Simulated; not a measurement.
# MgN2Be2, PBE0: a self-consistent calculation at fixed positions

Program: an electronic-structure code (development build), plane waves with its own PAW datasets. The cell is strained, with displaced atoms. It was generated, and needn't be a real material.

## Input

Lengths are in Å, energies in eV and positions fractional. Keys for the starting density, mixing and convergence are left out.

```yaml
crystal:
  lattice:
    - [1.630509, 2.591028, 0.01933]
    - [-1.488415, 2.50899, 0.04214]
    - [-0.039271, 0.061101, 5.072962]
  atoms:
    - { symbol: Mg, position: [0.001319, 0.01858, 0.984552] }
    - { symbol: "N", position: [0.349809, 0.288406, 0.275635] }
    - { symbol: "N", position: [0.656243, 0.694007, 0.750417] }
    - { symbol: Be, position: [0.308716, 0.371966, 0.622733] }
    - { symbol: Be, position: [0.681649, 0.70993, 0.374731] }
kpoints:
  mp_grid: { grid: [4, 5, 2], shift: [0, 0, 0] }
magnetization:
  spin_polarized: false
scf:
  occupations: { method: cold, width: 0.2874 }
hamiltonian:
  pseudopotentials: { kind: paw }
  xc: pbe0
basis:
  ecutwfc: 420
```

## Result

The hybrid ran on the mesh above. Its free energy and density were then corrected to a 7×7×4 mesh, by adding the change that a PBE run showed between the two meshes.

- Free energy: -2882.5869 eV per cell, -576.5174 eV per atom (its zero depends on the PAW datasets)
- Valence electrons: 24
- k-points at the start of the run: 22
- Spin: not polarised

Electrons near each atom are the smooth valence density's integral over a sphere (radii in Å: Mg 1.40, N 1.02, Be 1.31). The spheres may overlap, only waves up to 11 Å⁻¹ are summed, and the values aren't ionic charges.

| Atom | Electrons |
|---|---|
| Mg 1 | 9.69 |
| N 2 | 5.10 |
| N 3 | 5.07 |
| Be 4 | 3.11 |
| Be 5 | 3.28 |

Long-wave Fourier components of the smooth valence density, as the integral over the cell of the density times exp(-iG·r), in electrons:

| h k l | d, Å | Re | Im |
|---|---|---|---|
| 0 0 1 | 5.071 | 6.03 | 0.86 |
| 1 0 0 | 2.724 | 2.71 | 0.00 |
| 0 1 0 | 2.595 | 4.50 | -0.82 |
| 1 1 0 | 2.547 | 2.39 | -0.88 |
| 0 0 2 | 2.536 | 0.58 | 2.29 |
| 1 0 -1 | 2.401 | 11.1 | -0.38 |
| 1 0 1 | 2.399 | 2.53 | 1.06 |
| 0 1 1 | 2.335 | 1.68 | -0.11 |
| 1 1 1 | 2.299 | 10.6 | -0.35 |
| 0 1 -1 | 2.287 | 11.1 | -0.54 |
| 1 1 -1 | 2.254 | 2.71 | -1.93 |
| 1 0 -2 | 1.857 | 7.00 | -0.86 |
| 1 0 2 | 1.855 | 7.75 | 0.53 |
| 0 1 2 | 1.838 | 6.85 | 0.30 |

This state isn't known to be the ground state.
